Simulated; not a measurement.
# LaAlO3, r2SCAN: a self-consistent calculation at fixed positions

Program: an electronic-structure code (development build), plane waves with its own PAW datasets. The cell matches entry 2206576 of the Crystallography Open Database, at 0.993 times its volume per atom.

## Input

Lengths are in Å, energies in eV and positions fractional. Keys for the starting density, mixing and convergence are left out.

```yaml
crystal:
  lattice:
    - [3.78227987, 0.0, 0.0]
    - [0.0, 3.78227987, 0.0]
    - [0.0, 0.0, 3.78227987]
  atoms:
    - { symbol: La, position: [0.0, 0.0, 0.0] }
    - { symbol: Al, position: [0.5, 0.5, 0.5] }
    - { symbol: O, position: [0.0, 0.5, 0.5] }
    - { symbol: O, position: [0.5, 0.0, 0.5] }
    - { symbol: O, position: [0.5, 0.5, 0.0] }
kpoints:
  mp_grid: { grid: [5, 5, 5], shift: [0.0, 0.0, 0.0] }
magnetization:
  spin_polarized: false
scf:
  occupations: { method: fermi_dirac }
  lower_state_search: "off"
hamiltonian:
  pseudopotentials: { kind: paw }
  xc: r2scan
basis:
  ecutwfc: 500
```

## Result

- Free energy: -8521.1104 eV per cell, -1704.2221 eV per atom (its zero depends on the PAW datasets)
- Energy extrapolated to zero smearing: -8521.1104 eV per cell
- Valence electrons: 32
- k-points at the start of the run: 10
- Spin: not polarised

Electrons near each atom are the smooth valence density's integral over a sphere (radii in Å: La 1.40, Al 1.40, O 0.95). The spheres may overlap, only waves up to 11 Å⁻¹ are summed, and the values aren't ionic charges.

| Atom | Electrons |
|---|---|
| La 1 | 8.15 |
| Al 2 | 4.09 |
| O 3 | 5.85 |
| O 4 | 5.85 |
| O 5 | 5.85 |

Long-wave Fourier components of the smooth valence density, as its integral over the cell times exp(-iG·r), in electrons:

| h k l | d, Å | Re | Im |
|---|---|---|---|
| 0 0 1 | 3.782 | -0.53 | 0.00 |
| 0 1 0 | 3.782 | -0.53 | 0.00 |
| 1 0 0 | 3.782 | -0.53 | 0.00 |
| 0 1 1 | 2.675 | -0.75 | 0.00 |
| 0 1 -1 | 2.675 | -0.75 | 0.00 |
| 1 0 1 | 2.675 | -0.75 | 0.00 |
| 1 0 -1 | 2.675 | -0.75 | 0.00 |
| 1 1 0 | 2.675 | -0.75 | 0.00 |
| 1 -1 0 | 2.675 | -0.75 | 0.00 |
| 1 1 1 | 2.184 | 12.3 | 0.00 |
| 1 1 -1 | 2.184 | 12.3 | 0.00 |
| 1 -1 1 | 2.184 | 12.3 | 0.00 |
| 1 -1 -1 | 2.184 | 12.3 | 0.00 |
| 0 0 2 | 1.891 | 9.45 | 0.00 |

This state isn't known to be the ground state.
